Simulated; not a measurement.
# LaO6, PBE: a self-consistent calculation at fixed positions

Program: an electronic-structure code (development build), plane waves with its own PAW datasets. The cell is a known structure type with other elements put in, then strained and with its atoms displaced. It was generated, and needn't be a real material.

## Input

Lengths are in Å, energies in eV and positions fractional. Keys for the starting density, mixing and convergence are left out.

```yaml
crystal:
  lattice:
    - [4.396795, -0.065739, -0.075181]
    - [-0.065739, 4.287594, -0.028438]
    - [-0.075181, -0.028438, 4.264263]
  atoms:
    - { symbol: La, position: [0.000154, 0.97487, 0.985108] }
    - { symbol: O, position: [0.192639, 0.479903, 0.519236] }
    - { symbol: O, position: [0.504513, 0.209556, 0.506329] }
    - { symbol: O, position: [0.786236, 0.502574, 0.492977] }
    - { symbol: O, position: [0.522251, 0.816171, 0.495077] }
    - { symbol: O, position: [0.526205, 0.521267, 0.183476] }
    - { symbol: O, position: [0.49552, 0.49271, 0.793588] }
kpoints:
  mp_grid: { grid: [4, 4, 4], shift: [0.5, 0.0, 0.0] }
magnetization:
  spin_polarized: false
scf:
  occupations: { method: fermi_dirac }
  lower_state_search: "off"
hamiltonian:
  pseudopotentials: { kind: paw }
  xc: pbe
basis:
  ecutwfc: 420
```

## Result

- Free energy: -9631.5592 eV per cell, -1375.9370 eV per atom (its zero depends on the PAW datasets)
- Energy extrapolated to zero smearing: -9631.4686 eV per cell
- Valence electrons: 47
- k-points at the start of the run: 32
- Spin: not polarised

Electrons near each atom are the smooth valence density's integral over a sphere (radii in Å: La 1.40, O 0.95). The spheres may overlap, only waves up to 11 Å⁻¹ are summed, and the values aren't ionic charges.

| Atom | Electrons |
|---|---|
| La 1 | 7.97 |
| O 2 | 5.46 |
| O 3 | 5.50 |
| O 4 | 5.51 |
| O 5 | 5.48 |
| O 6 | 5.50 |
| O 7 | 5.53 |

Long-wave Fourier components of the smooth valence density, as its integral over the cell times exp(-iG·r), in electrons:

| h k l | d, Å | Re | Im |
|---|---|---|---|
| 1 0 0 | 4.393 | -11.1 | 1.71 |
| 0 1 0 | 4.286 | -10.9 | 0.67 |
| 0 0 1 | 4.262 | -10.8 | 1.25 |
| 1 -1 0 | 3.116 | 8.49 | -0.78 |
| 1 0 -1 | 3.114 | 5.86 | -0.90 |
| 0 1 -1 | 3.044 | 5.74 | 1.67 |
| 1 1 0 | 3.022 | 5.89 | -0.13 |
| 1 0 1 | 3.007 | 8.42 | -0.31 |
| 0 1 1 | 3.001 | 7.61 | 1.31 |
| 1 -1 -1 | 2.533 | 9.77 | -0.93 |
| 1 1 -1 | 2.506 | 13.0 | -0.47 |
| 1 -1 1 | 2.498 | 8.92 | -0.23 |
| 1 1 1 | 2.426 | 8.53 | 0.30 |
| 2 0 0 | 2.197 | 9.13 | -2.72 |

This state isn't known to be the ground state.
